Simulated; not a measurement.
# Bi2CI5, ωPBEh: a self-consistent calculation at fixed positions

Program: an electronic-structure code (development build), plane waves with its own PAW datasets. The cell is a known structure type with other elements put in, at an estimated volume. It was generated, and needn't be a real material.

## Input

Lengths are in Å, energies in eV and positions fractional. Keys for the starting density, mixing and convergence are left out.

```yaml
crystal:
  lattice:
    - [0.0, 5.32066, 0.0]
    - [5.324794, 0.0, 0.0]
    - [2.662397, 2.66033, -9.419994]
  atoms:
    - { symbol: Bi, position: [0.0, 0.0, 0.0] }
    - { symbol: Bi, position: [0.68433, 0.68433, 0.63134] }
    - { symbol: C, position: [0.338, 0.338, 0.324] }
    - { symbol: I, position: [0.604, 0.104, 0.792] }
    - { symbol: I, position: [0.102, 0.602, 0.796] }
    - { symbol: I, position: [0.591, 0.305, 0.39] }
    - { symbol: I, position: [0.019, 0.305, 0.39] }
    - { symbol: I, position: [0.443, 0.443, 0.114] }
kpoints:
  mp_grid: { grid: [2, 2, 1], shift: [0, 0, 0] }
magnetization:
  spin_polarized: false
scf:
  occupations: { method: fermi_dirac }
hamiltonian:
  pseudopotentials: { kind: paw }
  xc: wpbeh
basis:
  ecutwfc: 420
```

## Result

The hybrid ran on the mesh above. Its free energy and density were then corrected to a 4×4×2 mesh, by adding the change that a PBE run showed between the two meshes.

- Free energy: -62577.4364 eV per cell, -7822.1795 eV per atom (its zero depends on the PAW datasets)
- Valence electrons: 119
- k-points at the start of the run: 4
- Spin: not polarised

Electrons near each atom are the smooth valence density's integral over a sphere (radii in Å: Bi 1.40, C 1.06, I 1.40). The spheres may overlap, only waves up to 11 Å⁻¹ are summed, and the values aren't ionic charges.

| Atom | Electrons |
|---|---|
| Bi 1 | 12.64 |
| Bi 2 | 12.67 |
| C 3 | 5.23 |
| I 4 | 15.08 |
| I 5 | 15.08 |
| I 6 | 16.24 |
| I 7 | 16.24 |
| I 8 | 15.25 |

Long-wave Fourier components of the smooth valence density, as its integral over the cell times exp(-iG·r), in electrons:

| h k l | d, Å | Re | Im |
|---|---|---|---|
| 0 0 1 | 9.420 | -1.00 | 6.71 |
| 0 1 0 | 5.124 | -17.2 | -23.2 |
| 0 1 1 | 5.124 | -17.2 | 23.2 |
| 1 0 0 | 5.120 | -5.47 | 8.93 |
| 1 0 1 | 5.120 | -5.47 | -8.94 |
| 0 0 2 | 4.710 | -7.68 | 18.5 |
| 0 1 2 | 4.061 | 37.8 | 1.73 |
| 0 1 -1 | 4.061 | 37.8 | -1.72 |
| 1 0 2 | 4.059 | 12.4 | 17.6 |
| 1 0 -1 | 4.059 | 12.4 | -17.6 |
| 1 1 1 | 3.764 | 4.76 | 0.00 |
| 1 -1 0 | 3.764 | 4.77 | 0.00 |
| 1 1 0 | 3.495 | 7.87 | 21.8 |
| 1 1 2 | 3.495 | 7.87 | -21.8 |

This state isn't known to be the ground state.
